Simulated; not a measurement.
# VF6Cs2Tl, revPBE +U: a self-consistent calculation at fixed positions

Program: an electronic-structure code (development build), plane waves with its own PAW datasets. The cell is strained, with displaced atoms. It was generated, and needn't be a real material.

## Input

Lengths are in Å, energies in eV and positions fractional. Keys for the starting density, mixing and convergence are left out.

```yaml
crystal:
  lattice:
    - [0.031902, 4.631812, 4.723807]
    - [4.698279, 0.010443, 4.745266]
    - [4.763024, 4.718015, -0.054301]
  atoms:
    - { symbol: V, position: [0.000825, 0.001657, 0.996512] }
    - { symbol: F, position: [0.787118, 0.213829, 0.208267] }
    - { symbol: F, position: [0.208516, 0.798151, 0.203472] }
    - { symbol: F, position: [0.210788, 0.788405, 0.78629] }
    - { symbol: F, position: [0.790181, 0.209418, 0.79023] }
    - { symbol: F, position: [0.207401, 0.209204, 0.79354] }
    - { symbol: F, position: [0.785918, 0.791397, 0.208225] }
    - { symbol: Cs, position: [0.241712, 0.250006, 0.252392] }
    - { symbol: Cs, position: [0.745125, 0.748253, 0.753219] }
    - { symbol: Tl, position: [0.50048, 0.502675, 0.499286] }
kpoints:
  mp_grid: { grid: [4, 4, 3], shift: [0.5, 0.0, 0.0] }
magnetization:
  spin_polarized: true
scf:
  occupations: { method: fermi_dirac, width: 0.0687 }
hamiltonian:
  pseudopotentials: { kind: paw }
  xc: revpbe
  hubbard:
    projectors: all-electron-ortho-atomic
    sites: [{ species: V, l: d, u_eff: 4.82 }]
    double_counting: amf
basis:
  ecutwfc: 420
```

## Result

- Free energy: -30597.2327 eV per cell, -3059.7233 eV per atom (its zero depends on the PAW datasets)
- Energy extrapolated to zero smearing: -30597.2327 eV per cell
- Valence electrons: 86
- k-points at the start of the run: 24
- Spin: collinear
- Total spin moment of the cell: about 0.0 μB

Electrons near each atom are the smooth valence density's integral over a sphere (radii in Å: V 1.40, F 0.96, Cs 1.40, Tl 1.40). The spheres may overlap, only waves up to 11 Å⁻¹ are summed, and the values aren't ionic charges. The spin moments are the program's own, from other spheres that don't overlap.

| Atom | Electrons | Spin moment, μB |
|---|---|---|
| V 1 | 12.63 | 0.00 |
| F 2 | 6.71 | 0.01 |
| F 3 | 6.72 | -0.02 |
| F 4 | 6.71 | 0.01 |
| F 5 | 6.72 | -0.02 |
| F 6 | 6.71 | 0.01 |
| F 7 | 6.70 | 0.01 |
| Cs 8 | 6.70 | 0.00 |
| Cs 9 | 6.70 | 0.00 |
| Tl 10 | 11.14 | 0.00 |

Eigenvalues of the Hubbard occupation matrices (spin up; spin down):

- V 1 3d: 0.08 0.10 0.19 0.21 0.99; 0.07 0.10 0.20 0.21 0.99

Long-wave Fourier components of the smooth valence density, as its integral over the cell times exp(-iG·r), in electrons:

| h k l | d, Å | Re | Im |
|---|---|---|---|
| 0 0 1 | 5.524 | 10.8 | 0.29 |
| 1 1 1 | 5.440 | 9.92 | 0.32 |
| 0 1 0 | 5.423 | 10.5 | -0.05 |
| 1 0 0 | 5.390 | 10.4 | 0.09 |
| 1 1 0 | 4.761 | 23.5 | -1.35 |
| 0 1 1 | 4.714 | 23.3 | -0.13 |
| 1 0 1 | 4.668 | 23.7 | 0.17 |
| 1 0 -1 | 3.361 | 15.1 | -0.20 |
| 0 1 -1 | 3.360 | 15.5 | -0.16 |
| 1 1 2 | 3.352 | 15.1 | -0.21 |
| 1 2 1 | 3.339 | 14.6 | -0.52 |
| 2 1 1 | 3.307 | 14.6 | 0.25 |
| 1 -1 0 | 3.284 | 14.6 | 0.25 |
| 1 1 -1 | 2.887 | -0.41 | -0.50 |

This state isn't known to be the ground state.
